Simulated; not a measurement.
# Na2O10Sn2Ta2, LDA: a self-consistent calculation at fixed positions

Program: an electronic-structure code (development build), plane waves with its own PAW datasets. The cell is a slab in vacuum. It was generated, and needn't be a real material.

## Input

Lengths are in Å, energies in eV and positions fractional. Keys for the starting density, mixing and convergence are left out.

```yaml
crystal:
  lattice:
    - [7.893224, 0.0, 0.0]
    - [1.61976, -5.602188, 0.0]
    - [0.0, 0.0, 21.54830897]
  atoms:
    - { symbol: Na, position: [0.390788, 0.487509, 0.49951327] }
    - { symbol: Na, position: [0.980277, 0.991368, 0.58843934] }
    - { symbol: O, position: [0.314039, 0.850788, 0.43468061] }
    - { symbol: O, position: [0.776627, 0.01623, 0.40566346] }
    - { symbol: Sn, position: [0.884735, 0.505056, 0.50136105] }
    - { symbol: Sn, position: [0.482117, 0.992832, 0.59444049] }
    - { symbol: O, position: [0.810597, 0.428364, 0.57730723] }
    - { symbol: O, position: [0.028877, 0.191601, 0.48455893] }
    - { symbol: O, position: [0.554959, 0.053084, 0.50974421] }
    - { symbol: O, position: [0.350653, 0.286085, 0.60553749] }
    - { symbol: Ta, position: [0.040725, 0.931815, 0.42100815] }
    - { symbol: Ta, position: [0.547126, 0.947487, 0.42115135] }
    - { symbol: O, position: [0.018343, 0.703205, 0.49414962] }
    - { symbol: O, position: [0.693818, 0.58871, 0.45161491] }
    - { symbol: O, position: [0.345399, 0.780653, 0.5931359] }
    - { symbol: O, position: [0.403973, 0.267067, 0.39446251] }
kpoints:
  mp_grid: { grid: [3, 3, 1], shift: [0.5, 0.0, 0.0] }
magnetization:
  spin_polarized: false
scf:
  occupations: { method: gaussian, width: 0.0849 }
  lower_state_search: "off"
hamiltonian:
  pseudopotentials: { kind: paw }
  xc: lda
efield:
  axis: 3
  dipole_correction: true
basis:
  ecutwfc: 420
```

## Result

- Free energy: -39602.2103 eV per cell, -2475.1381 eV per atom (its zero depends on the PAW datasets)
- Energy extrapolated to zero smearing: -39602.1955 eV per cell
- Valence electrons: 132
- k-points at the start of the run: 5
- Spin: not polarised

Electrons near each atom are the smooth valence density's integral over a sphere (radii in Å: Na 1.40, O 0.95, Sn 1.40, Ta 1.40). The spheres may overlap, only waves up to 11 Å⁻¹ are summed, and the values aren't ionic charges.

| Atom | Electrons |
|---|---|
| Na 1 | 8.22 |
| Na 2 | 8.13 |
| O 3 | 5.59 |
| O 4 | 5.65 |
| Sn 5 | 13.90 |
| Sn 6 | 13.22 |
| O 7 | 5.59 |
| O 8 | 5.67 |
| O 9 | 5.66 |
| O 10 | 5.61 |
| Ta 11 | 11.07 |
| Ta 12 | 11.36 |
| O 13 | 5.75 |
| O 14 | 5.73 |
| O 15 | 5.54 |
| O 16 | 5.50 |

Long-wave Fourier components of the smooth valence density, as its integral over the cell times exp(-iG·r), in electrons:

| h k l | d, Å | Re | Im |
|---|---|---|---|
| 0 0 1 | 21.548 | -118 | -1.40 |
| 0 0 2 | 10.774 | 81.1 | 3.61 |
| 1 0 0 | 7.583 | -8.29 | 1.53 |
| 0 0 3 | 7.183 | -35.3 | -6.93 |
| 1 0 1 | 7.153 | 9.05 | -5.10 |
| 1 0 -1 | 7.153 | 1.24 | -0.26 |
| 1 0 2 | 6.201 | -3.17 | 9.02 |
| 1 0 -2 | 6.201 | 8.60 | 1.77 |
| 0 1 0 | 5.602 | 22.0 | 4.89 |
| 0 1 1 | 5.422 | -13.4 | -8.77 |
| 0 1 -1 | 5.422 | -19.4 | -1.70 |
| 0 0 4 | 5.387 | -3.82 | 10.9 |
| 1 1 0 | 5.258 | -9.31 | -2.58 |
| 1 0 3 | 5.215 | -6.42 | -11.0 |

This state isn't known to be the ground state.
